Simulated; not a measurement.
# LiFeSb2O8, PBE: a self-consistent calculation at fixed positions

Program: an electronic-structure code (development build), plane waves with its own PAW datasets. The cell is a known structure type with other elements put in, at an estimated volume. It was generated, and needn't be a real material.

## Input

Lengths are in Å, energies in eV and positions fractional. Keys for the starting density, mixing and convergence are left out.

```yaml
crystal:
  lattice:
    - [4.07621587, 2.68660809, 0.0]
    - [4.07621587, -2.68660809, 0.0]
    - [0.30259341, 0.0, -7.1010533]
  atoms:
    - { symbol: Li, position: [0.0, 0.0, 0.5] }
    - { symbol: Fe, position: [0.0, 0.0, 0.0], spin: 4.0 }
    - { symbol: Sb, position: [0.3652, 0.3652, 0.77589] }
    - { symbol: Sb, position: [0.6348, 0.6348, 0.22411] }
    - { symbol: O, position: [0.2362, 0.2362, 0.9565] }
    - { symbol: O, position: [0.7638, 0.7638, 0.0435] }
    - { symbol: O, position: [0.2862, 0.2862, 0.5754] }
    - { symbol: O, position: [0.7138, 0.7138, 0.4246] }
    - { symbol: O, position: [0.7285, 0.2359, 0.7952] }
    - { symbol: O, position: [0.7641, 0.2715, 0.2048] }
    - { symbol: O, position: [0.2715, 0.7641, 0.2048] }
    - { symbol: O, position: [0.2359, 0.7285, 0.7952] }
kpoints:
  mp_grid: { grid: [4, 4, 3], shift: [0.5, 0.5, 0.0] }
magnetization:
  spin_polarized: true
scf:
  occupations: { method: fermi_dirac }
hamiltonian:
  pseudopotentials: { kind: paw }
  xc: pbe
total_charge: -2
basis:
  ecutwfc: 420
```

## Result

- Free energy: -22159.1864 eV per cell, -1846.5989 eV per atom (its zero depends on the PAW datasets)
- Energy extrapolated to zero smearing: -22159.1774 eV per cell
- Valence electrons: 99
- k-points at the start of the run: 16
- Spin: collinear
- Total spin moment of the cell: about 5.0 μB

Electrons near each atom are the smooth valence density's integral over a sphere (radii in Å: Li 1.40, Fe 1.40, Sb 1.40, O 0.95). The spheres may overlap, only waves up to 11 Å⁻¹ are summed, and the values aren't ionic charges. The spin moments are the program's own, from other spheres that don't overlap.

| Atom | Electrons | Spin moment, μB |
|---|---|---|
| Li 1 | 2.42 | 0.00 |
| Fe 2 | 16.14 | 3.74 |
| Sb 3 | 17.48 | 0.01 |
| Sb 4 | 17.48 | 0.01 |
| O 5 | 6.08 | 0.12 |
| O 6 | 6.08 | 0.12 |
| O 7 | 6.06 | 0.02 |
| O 8 | 6.06 | 0.02 |
| O 9 | 6.05 | 0.10 |
| O 10 | 6.05 | 0.10 |
| O 11 | 6.05 | 0.10 |
| O 12 | 6.05 | 0.10 |

Long-wave Fourier components of the smooth valence density, as its integral over the cell times exp(-iG·r), in electrons:

| h k l | d, Å | Re | Im |
|---|---|---|---|
| 0 0 1 | 7.101 | 23.7 | 0.00 |
| 0 1 0 | 4.485 | -1.42 | 0.00 |
| 1 0 0 | 4.485 | -1.42 | 0.00 |
| 1 1 0 | 4.072 | 12.8 | 0.00 |
| 0 1 1 | 3.833 | 33.8 | 0.00 |
| 1 0 1 | 3.833 | 33.8 | 0.00 |
| 0 1 -1 | 3.753 | -11.4 | 0.00 |
| 1 0 -1 | 3.753 | -11.4 | 0.00 |
| 1 1 1 | 3.599 | -11.2 | 0.00 |
| 0 0 2 | 3.550 | -6.93 | 0.00 |
| 1 1 -1 | 3.470 | 38.4 | 0.00 |
| 0 1 2 | 2.816 | 24.4 | 0.00 |
| 1 0 2 | 2.816 | 24.4 | 0.00 |
| 0 1 -2 | 2.753 | 21.0 | 0.00 |

This state isn't known to be the ground state.
